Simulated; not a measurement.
# Ce4O4Cd2Se4, PBE: a self-consistent calculation at fixed positions

Program: an electronic-structure code (development build), plane waves with its own PAW datasets. The cell is disordered. It was generated, and needn't be a real material.

## Input

Lengths are in Å, energies in eV and positions fractional. Keys for the starting density, mixing and convergence are left out.

```yaml
crystal:
  lattice:
    - [6.66175, -1.116226, 0.651737]
    - [-0.394541, 6.62004, -0.6485]
    - [0.045295, 0.24648, 7.047029]
  atoms:
    - { symbol: Ce, position: [0.738977, 0.24421, 0.800419] }
    - { symbol: Ce, position: [0.049414, 0.219481, 0.36121] }
    - { symbol: Ce, position: [0.910582, 0.704274, 0.087829] }
    - { symbol: Ce, position: [0.274133, 0.633887, 0.698855] }
    - { symbol: O, position: [0.959505, 0.817987, 0.461987] }
    - { symbol: O, position: [0.469764, 0.111788, 0.205844] }
    - { symbol: O, position: [0.711689, 0.314604, 0.189577] }
    - { symbol: O, position: [0.903856, 0.549838, 0.553865] }
    - { symbol: Cd, position: [0.236037, 0.219834, 0.92411] }
    - { symbol: Cd, position: [0.609641, 0.911095, 0.410907] }
    - { symbol: Se, position: [0.611198, 0.508152, 0.428105] }
    - { symbol: Se, position: [0.289378, 0.653295, 0.265006] }
    - { symbol: Se, position: [0.533385, 0.855771, 0.014387] }
    - { symbol: Se, position: [0.737163, 0.763772, 0.713098] }
kpoints:
  mp_grid: { grid: [3, 3, 3], shift: [0.0, 0.0, 0.5] }
magnetization:
  spin_polarized: false
scf:
  occupations: { method: fermi_dirac }
  lower_state_search: "off"
hamiltonian:
  pseudopotentials: { kind: paw }
  xc: pbe
basis:
  ecutwfc: 420
```

## Result

- Free energy: -66951.9395 eV per cell, -4782.2814 eV per atom (its zero depends on the PAW datasets)
- Energy extrapolated to zero smearing: -66951.3802 eV per cell
- Valence electrons: 176
- k-points at the start of the run: 14
- Spin: not polarised

Electrons near each atom are the smooth valence density's integral over a sphere (radii in Å: Ce 1.40, O 0.95, Cd 1.40, Se 1.40). The spheres may overlap, only waves up to 11 Å⁻¹ are summed, and the values aren't ionic charges.

| Atom | Electrons |
|---|---|
| Ce 1 | 9.27 |
| Ce 2 | 9.23 |
| Ce 3 | 9.31 |
| Ce 4 | 9.34 |
| O 5 | 5.48 |
| O 6 | 5.41 |
| O 7 | 5.44 |
| O 8 | 5.52 |
| Cd 9 | 18.70 |
| Cd 10 | 18.87 |
| Se 11 | 14.97 |
| Se 12 | 15.08 |
| Se 13 | 15.14 |
| Se 14 | 15.16 |

Long-wave Fourier components of the smooth valence density, as its integral over the cell times exp(-iG·r), in electrons:

| h k l | d, Å | Re | Im |
|---|---|---|---|
| 0 0 1 | 7.012 | -7.85 | -13.8 |
| 1 0 0 | 6.579 | -24.3 | 17.5 |
| 0 1 0 | 6.478 | -1.58 | 25.8 |
| 1 -1 0 | 5.248 | 6.08 | 21.0 |
| 1 0 1 | 5.014 | -6.38 | -12.4 |
| 0 1 -1 | 4.861 | 9.20 | -17.4 |
| 0 1 1 | 4.662 | 17.5 | -19.4 |
| 1 0 -1 | 4.608 | 4.17 | -34.3 |
| 1 -1 1 | 4.422 | 1.48 | 13.8 |
| 1 1 0 | 4.168 | -29.3 | -7.01 |
| 1 -1 -1 | 4.011 | -6.07 | -20.4 |
| 1 1 1 | 3.626 | -14.8 | -16.6 |
| 1 1 -1 | 3.542 | -14.6 | 10.8 |
| 0 0 2 | 3.506 | 4.60 | 23.4 |

This state isn't known to be the ground state.
